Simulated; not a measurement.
# ReCoO6W2, r2SCAN +U: a self-consistent calculation at fixed positions

Program: an electronic-structure code (development build), plane waves with its own PAW datasets. The cell is a known structure type with other elements put in, at an estimated volume. It was generated, and needn't be a real material.

## Input

Lengths are in Å, energies in eV and positions fractional. Keys for the starting density, mixing and convergence are left out.

```yaml
crystal:
  lattice:
    - [0.0, 5.107958, 0.0]
    - [5.107958, 0.0, 0.0]
    - [2.553979, 2.553979, -3.646785]
  atoms:
    - { symbol: Re, position: [0.5, 0.5, 0.0], spin: 2.0 }
    - { symbol: Co, position: [0.0, 0.0, 0.0], spin: 3.0 }
    - { symbol: O, position: [0.2277, 0.2861, 0.0] }
    - { symbol: O, position: [0.2861, 0.7723, 0.0] }
    - { symbol: O, position: [0.7723, 0.7139, 0.0] }
    - { symbol: O, position: [0.7139, 0.2277, 0.0] }
    - { symbol: O, position: [0.2571, 0.2571, 0.4858] }
    - { symbol: O, position: [0.7429, 0.7429, 0.5142] }
    - { symbol: W, position: [0.75, 0.25, 0.5], spin: 1.0 }
    - { symbol: W, position: [0.25, 0.75, 0.5], spin: 1.0 }
kpoints:
  mp_grid: { grid: [4, 4, 5], shift: [0.0, 0.0, 0.5] }
magnetization:
  spin_polarized: true
scf:
  occupations: { method: fermi_dirac }
hamiltonian:
  pseudopotentials: { kind: paw }
  xc: r2scan
  hubbard:
    projectors: all-electron-ortho-atomic
    sites:
      - { species: Co, l: d, u: 4.53, j: 0.64 }
      - { species: Re, l: d, u: 2.43, j: 0.7 }
      - { species: W, l: d, u: 2.18, j: 0.56 }
    double_counting: amf
basis:
  ecutwfc: 500
```

## Result

- Free energy: -40205.8254 eV per cell, -4020.5825 eV per atom (its zero depends on the PAW datasets)
- Energy extrapolated to zero smearing: -40205.7794 eV per cell
- Valence electrons: 96
- k-points at the start of the run: 42 (the crystal's symmetry wasn't imposed)
- Spin: collinear
- Total spin moment of the cell: about 1.7 μB

Electrons near each atom are the smooth valence density's integral over a sphere (radii in Å: Re 1.40, Co 1.39, O 0.95, W 1.40). The spheres may overlap, only waves up to 11 Å⁻¹ are summed, and the values aren't ionic charges. The spin moments are the program's own, from other spheres that don't overlap.

| Atom | Electrons | Spin moment, μB |
|---|---|---|
| Re 1 | 16.90 | 0.29 |
| Co 2 | 18.30 | 0.85 |
| O 3 | 5.99 | 0.02 |
| O 4 | 5.99 | 0.01 |
| O 5 | 5.99 | 0.04 |
| O 6 | 5.99 | 0.02 |
| O 7 | 5.97 | 0.03 |
| O 8 | 5.97 | 0.02 |
| W 9 | 12.12 | 0.01 |
| W 10 | 12.12 | 0.01 |

Long-wave Fourier components of the smooth valence density, as its integral over the cell times exp(-iG·r), in electrons:

| h k l | d, Å | Re | Im |
|---|---|---|---|
| 0 1 0 | 4.184 | 2.32 | 0.00 |
| 0 1 1 | 4.184 | 2.34 | 0.00 |
| 1 0 0 | 4.184 | 2.33 | 0.02 |
| 1 0 1 | 4.184 | 2.33 | 0.02 |
| 0 0 1 | 3.647 | 15.4 | 0.00 |
| 1 1 1 | 3.612 | 14.8 | 0.01 |
| 1 -1 0 | 3.612 | 14.8 | -0.01 |
| 1 1 0 | 2.566 | 21.9 | 0.00 |
| 1 1 2 | 2.566 | 21.9 | 0.00 |
| 1 -1 1 | 2.566 | 22.0 | 0.00 |
| 1 -1 -1 | 2.566 | 22.0 | 0.01 |
| 0 2 1 | 2.554 | 23.3 | 0.00 |
| 2 0 1 | 2.554 | 23.5 | 0.00 |
| 0 1 2 | 2.195 | 5.25 | 0.00 |

A later search on this cell and these settings reached a state 2.0 meV per atom lower, so the state above isn't the ground state.
